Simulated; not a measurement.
# CuO2Ca2Br2, a composed functional: a self-consistent calculation at fixed positions

Program: an electronic-structure code (development build), plane waves with its own PAW datasets. The cell matches entry 2002175 of the Crystallography Open Database, at 1.024 times its volume per atom.

## Input

Lengths are in Å, energies in eV and positions fractional. Keys for the starting density, mixing and convergence are left out.

```yaml
crystal:
  lattice:
    - [0.0, 3.905375, 0.0]
    - [3.905375, 0.0, 0.0]
    - [1.952687, 1.952687, -8.699663]
  atoms:
    - { symbol: Cu, position: [0.0, 0.0, 0.0] }
    - { symbol: O, position: [0.5, 0.0, 0.0] }
    - { symbol: O, position: [0.0, 0.5, 0.0] }
    - { symbol: Ca, position: [0.4097, 0.4097, 0.1806] }
    - { symbol: Ca, position: [0.5903, 0.5903, 0.8194] }
    - { symbol: Br, position: [0.1707, 0.1707, 0.6586] }
    - { symbol: Br, position: [0.8293, 0.8293, 0.3414] }
kpoints:
  mp_grid: { grid: [5, 5, 2], shift: [0.5, 0.5, 0.0] }
magnetization:
  spin_polarized: false
scf:
  occupations: { method: fermi_dirac }
  lower_state_search: "off"
hamiltonian:
  pseudopotentials: { kind: paw }
  xc: { exchange: rpw86, correlation: pbe }
basis:
  ecutwfc: 420
```

## Result

- Free energy: -17115.5371 eV per cell, -2445.0767 eV per atom (its zero depends on the PAW datasets)
- Energy extrapolated to zero smearing: -17115.5130 eV per cell
- Valence electrons: 65
- k-points at the start of the run: 18
- Spin: not polarised

Electrons near each atom are the smooth valence density's integral over a sphere (radii in Å: Cu 1.40, O 0.95, Ca 1.40, Br 1.40). The spheres may overlap, only waves up to 11 Å⁻¹ are summed, and the values aren't ionic charges.

| Atom | Electrons |
|---|---|
| Cu 1 | 19.10 |
| O 2 | 5.69 |
| O 3 | 5.69 |
| Ca 4 | 8.47 |
| Ca 5 | 8.47 |
| Br 6 | 6.09 |
| Br 7 | 6.09 |

Long-wave Fourier components of the smooth valence density, as its integral over the cell times exp(-iG·r), in electrons:

| h k l | d, Å | Re | Im |
|---|---|---|---|
| 0 0 1 | 8.700 | 30.7 | 0.00 |
| 0 0 2 | 4.350 | 14.1 | 0.00 |
| 0 1 0 | 3.811 | 8.53 | 0.00 |
| 0 1 1 | 3.811 | 8.53 | 0.00 |
| 1 0 0 | 3.811 | 8.53 | 0.00 |
| 1 0 1 | 3.811 | 8.53 | 0.00 |
| 0 1 2 | 3.239 | 9.81 | 0.00 |
| 1 0 2 | 3.239 | 9.81 | 0.00 |
| 0 1 -1 | 3.239 | 9.81 | 0.00 |
| 1 0 -1 | 3.239 | 9.81 | 0.00 |
| 0 0 3 | 2.900 | 17.7 | 0.00 |
| 1 1 1 | 2.761 | 20.6 | 0.00 |
| 1 -1 0 | 2.761 | 20.6 | 0.00 |
| 1 1 0 | 2.632 | 7.31 | 0.00 |

This state isn't known to be the ground state.
